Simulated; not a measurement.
# Co4Ca4O12, PBE +U: a self-consistent calculation at fixed positions

Program: an electronic-structure code (development build), plane waves with its own PAW datasets. The cell is a known structure type with other elements put in, at an estimated volume. It was generated, and needn't be a real material.

## Input

Lengths are in Å, energies in eV and positions fractional. Keys for the starting density, mixing and convergence are left out.

```yaml
crystal:
  lattice:
    - [5.50414592, 0.0, 0.0]
    - [0.0, 2.82995695, -4.16271204]
    - [-0.90090036, -3.29316799, -8.32542407]
  atoms:
    - { symbol: Co, position: [0.3106, 0.1553, 0.8447] }
    - { symbol: Co, position: [0.8106, 0.1553, 0.3447] }
    - { symbol: Co, position: [0.1894, 0.8447, 0.6553] }
    - { symbol: Co, position: [0.6894, 0.8447, 0.1553] }
    - { symbol: Ca, position: [0.234, 0.367, 0.133] }
    - { symbol: Ca, position: [0.734, 0.367, 0.633] }
    - { symbol: Ca, position: [0.266, 0.633, 0.367] }
    - { symbol: Ca, position: [0.766, 0.633, 0.867] }
    - { symbol: O, position: [0.133, 0.96, 0.42] }
    - { symbol: O, position: [0.633, 0.96, 0.92] }
    - { symbol: O, position: [0.4565, 0.553, 0.7435] }
    - { symbol: O, position: [0.9565, 0.553, 0.2435] }
    - { symbol: O, position: [0.3365, 0.2, 0.6235] }
    - { symbol: O, position: [0.8365, 0.2, 0.1235] }
    - { symbol: O, position: [0.367, 0.04, 0.08] }
    - { symbol: O, position: [0.867, 0.04, 0.58] }
    - { symbol: O, position: [0.0435, 0.447, 0.7565] }
    - { symbol: O, position: [0.5435, 0.447, 0.2565] }
    - { symbol: O, position: [0.1635, 0.8, 0.8765] }
    - { symbol: O, position: [0.6635, 0.8, 0.3765] }
kpoints:
  mp_grid: { grid: [4, 4, 3], shift: [0.5, 0.5, 0.0] }
magnetization:
  spin_polarized: true
scf:
  occupations: { method: gaussian, width: 0.0402 }
hamiltonian:
  pseudopotentials: { kind: paw }
  xc: pbe
  hubbard:
    projectors: all-electron-ortho-atomic
    sites: [{ species: Co, l: d, u_eff: 2.65 }]
basis:
  ecutwfc: 420
```

## Result

- Free energy: -34576.6129 eV per cell, -1728.8306 eV per atom (its zero depends on the PAW datasets)
- Energy extrapolated to zero smearing: -34576.6129 eV per cell
- Valence electrons: 180
- k-points at the start of the run: 24 (the crystal's symmetry wasn't imposed)
- Spin: collinear
- Total spin moment of the cell: about 4.0 μB

Electrons near each atom are the smooth valence density's integral over a sphere (radii in Å: Co 1.39, Ca 1.40, O 0.95). The spheres may overlap, only waves up to 11 Å⁻¹ are summed, and the values aren't ionic charges. The spin moments are the program's own, from other spheres that don't overlap.

| Atom | Electrons | Spin moment, μB |
|---|---|---|
| Co 1 | 18.24 | 0.80 |
| Co 2 | 18.24 | 0.81 |
| Co 3 | 18.24 | 0.81 |
| Co 4 | 18.24 | 0.80 |
| Ca 5 | 9.04 | 0.01 |
| Ca 6 | 9.04 | 0.01 |
| Ca 7 | 9.04 | 0.01 |
| Ca 8 | 9.04 | 0.01 |
| O 9 | 5.73 | 0.02 |
| O 10 | 5.73 | 0.04 |
| O 11 | 5.73 | 0.04 |
| O 12 | 5.73 | 0.03 |
| O 13 | 5.73 | 0.04 |
| O 14 | 5.74 | 0.01 |
| O 15 | 5.73 | 0.04 |
| O 16 | 5.73 | 0.02 |
| O 17 | 5.73 | 0.03 |
| O 18 | 5.73 | 0.04 |
| O 19 | 5.74 | 0.01 |
| O 20 | 5.73 | 0.04 |

Long-wave Fourier components of the smooth valence density, as its integral over the cell times exp(-iG·r), in electrons:

| h k l | d, Å | Re | Im |
|---|---|---|---|
| 1 0 0 | 5.464 | 0.04 | 0.00 |
| 1 0 -1 | 4.674 | -47.4 | 0.00 |
| 1 0 1 | 4.163 | 19.4 | 0.00 |
| 0 1 0 | 4.163 | 19.4 | 0.00 |
| 0 1 2 | 4.163 | 19.4 | 0.00 |
| 0 0 2 | 3.702 | -31.6 | 0.00 |
| 1 -1 -1 | 3.702 | -31.6 | 0.00 |
| 1 1 1 | 3.702 | -31.6 | 0.00 |
| 1 1 0 | 3.425 | 0.05 | 0.00 |
| 1 -1 -2 | 3.425 | -0.04 | 0.00 |
| 1 0 -2 | 3.253 | -0.08 | 0.00 |
| 1 1 2 | 3.208 | -0.03 | 0.00 |
| 0 1 3 | 2.982 | -0.05 | 0.00 |
| 2 0 0 | 2.732 | -49.7 | 0.00 |

This state isn't known to be the ground state.
